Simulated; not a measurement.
# BrGeBi2I4, B3LYP: a self-consistent calculation at fixed positions

Program: an electronic-structure code (development build), plane waves with its own PAW datasets. The cell is a known structure type with other elements put in, then strained and with its atoms displaced. It was generated, and needn't be a real material.

## Input

Lengths are in Å, energies in eV and positions fractional. Keys for the starting density, mixing and convergence are left out.

```yaml
crystal:
  lattice:
    - [4.828148, -0.000403, -0.008559]
    - [-0.000403, 4.839643, -0.004855]
    - [-0.020135, -0.011421, 11.350731]
  atoms:
    - { symbol: Br, position: [0.023039, 0.028684, 0.48508] }
    - { symbol: Ge, position: [0.949939, 0.958291, 0.016788] }
    - { symbol: Bi, position: [0.480394, 0.503278, 0.761539] }
    - { symbol: Bi, position: [0.497323, 0.527626, 0.278645] }
    - { symbol: I, position: [0.499157, 0.009175, 0.832866] }
    - { symbol: I, position: [0.902486, 0.564829, 0.831307] }
    - { symbol: I, position: [0.506434, 0.990334, 0.150208] }
    - { symbol: I, position: [0.961682, 0.438064, 0.152186] }
kpoints:
  mp_grid: { grid: [3, 3, 1], shift: [0, 0, 0] }
magnetization:
  spin_polarized: false
scf:
  occupations: { method: fermi_dirac, width: 0.0307 }
hamiltonian:
  pseudopotentials: { kind: paw }
  xc: b3lyp
basis:
  ecutwfc: 420
```

## Result

The hybrid ran on the mesh above. Its free energy and density were then corrected to a 4×4×2 mesh, by adding the change that a BLYP run showed between the two meshes.

- Free energy: -62021.6395 eV per cell, -7752.7049 eV per atom (its zero depends on the PAW datasets)
- Valence electrons: 119
- k-points at the start of the run: 5
- Spin: not polarised

Electrons near each atom are the smooth valence density's integral over a sphere (radii in Å: Br 1.40, Ge 1.40, Bi 1.40, I 1.40). The spheres may overlap, only waves up to 11 Å⁻¹ are summed, and the values aren't ionic charges.

| Atom | Electrons |
|---|---|
| Br 1 | 6.00 |
| Ge 2 | 12.77 |
| Bi 3 | 13.58 |
| Bi 4 | 12.85 |
| I 5 | 15.50 |
| I 6 | 15.70 |
| I 7 | 15.35 |
| I 8 | 15.30 |

Long-wave Fourier components of the smooth valence density, as its integral over the cell times exp(-iG·r), in electrons:

| h k l | d, Å | Re | Im |
|---|---|---|---|
| 0 0 1 | 11.351 | 40.1 | 0.05 |
| 0 0 2 | 5.675 | -29.6 | 1.96 |
| 0 1 0 | 4.840 | -3.83 | 4.55 |
| 1 0 0 | 4.828 | -8.94 | 12.8 |
| 0 1 -1 | 4.455 | 14.1 | 5.07 |
| 0 1 1 | 4.449 | 3.24 | 1.44 |
| 1 0 -1 | 4.449 | 7.62 | 13.5 |
| 1 0 1 | 4.437 | 3.57 | 6.30 |
| 0 0 3 | 3.784 | -38.1 | -13.1 |
| 0 1 -2 | 3.686 | 38.6 | 5.41 |
| 1 0 -2 | 3.684 | 34.4 | 6.93 |
| 0 1 2 | 3.679 | 25.0 | -6.49 |
| 1 0 2 | 3.671 | 31.0 | -8.11 |
| 1 -1 0 | 3.418 | -7.70 | -3.82 |

This state isn't known to be the ground state.
